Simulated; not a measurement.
# Sm2Os4, PBEsol: a self-consistent calculation at fixed positions

Program: an electronic-structure code (development build), plane waves with its own PAW datasets. The cell is a known structure type with other elements put in, then strained and with its atoms displaced. It was generated, and needn't be a real material.

## Input

Lengths are in Å, energies in eV and positions fractional. Keys for the starting density, mixing and convergence are left out.

```yaml
crystal:
  lattice:
    - [-0.005548, 3.749165, 3.741601]
    - [3.911369, 0.03587, 3.700183]
    - [3.852826, 3.649204, 0.094413]
  atoms:
    - { symbol: Sm, position: [0.995691, 0.977102, 0.980905] }
    - { symbol: Sm, position: [0.265097, 0.262676, 0.193592] }
    - { symbol: Os, position: [0.614368, 0.632866, 0.625157] }
    - { symbol: Os, position: [0.133903, 0.651679, 0.588313] }
    - { symbol: Os, position: [0.617949, 0.604926, 0.173331] }
    - { symbol: Os, position: [0.59139, 0.098885, 0.654838] }
kpoints:
  mp_grid: { grid: [4, 4, 4], shift: [0.0, 0.0, 0.5] }
magnetization:
  spin_polarized: false
scf:
  occupations: { method: fermi_dirac, width: 0.0146 }
  lower_state_search: "off"
hamiltonian:
  pseudopotentials: { kind: paw }
  xc: pbesol
basis:
  ecutwfc: 420
```

## Result

- Free energy: -61285.0992 eV per cell, -10214.1832 eV per atom (its zero depends on the PAW datasets)
- Energy extrapolated to zero smearing: -61285.0804 eV per cell
- Valence electrons: 96
- k-points at the start of the run: 32
- Spin: not polarised

Electrons near each atom are the smooth valence density's integral over a sphere (radii in Å: Sm 1.40, Os 1.40). The spheres may overlap, only waves up to 11 Å⁻¹ are summed, and the values aren't ionic charges.

| Atom | Electrons |
|---|---|
| Sm 1 | 13.96 |
| Sm 2 | 14.00 |
| Os 3 | 15.14 |
| Os 4 | 15.12 |
| Os 5 | 15.23 |
| Os 6 | 15.11 |

Long-wave Fourier components of the smooth valence density, as its integral over the cell times exp(-iG·r), in electrons:

| h k l | d, Å | Re | Im |
|---|---|---|---|
| 1 0 0 | 4.380 | -9.61 | 2.39 |
| 1 1 1 | 4.372 | -7.45 | -2.44 |
| 0 1 0 | 4.309 | -4.23 | 9.21 |
| 0 0 1 | 4.223 | -4.37 | 4.64 |
| 0 1 1 | 3.884 | 2.43 | -0.27 |
| 1 0 1 | 3.679 | 2.11 | -1.67 |
| 1 1 0 | 3.671 | 0.47 | 2.73 |
| 1 -1 0 | 2.694 | 15.2 | -1.98 |
| 1 2 1 | 2.688 | 14.9 | 0.13 |
| 1 0 -1 | 2.649 | 14.3 | -0.90 |
| 2 1 1 | 2.648 | 13.9 | 5.11 |
| 1 1 2 | 2.648 | 13.8 | 12.0 |
| 0 1 -1 | 2.552 | 14.2 | -11.9 |
| 0 2 1 | 2.330 | 13.9 | 18.1 |

This state isn't known to be the ground state.
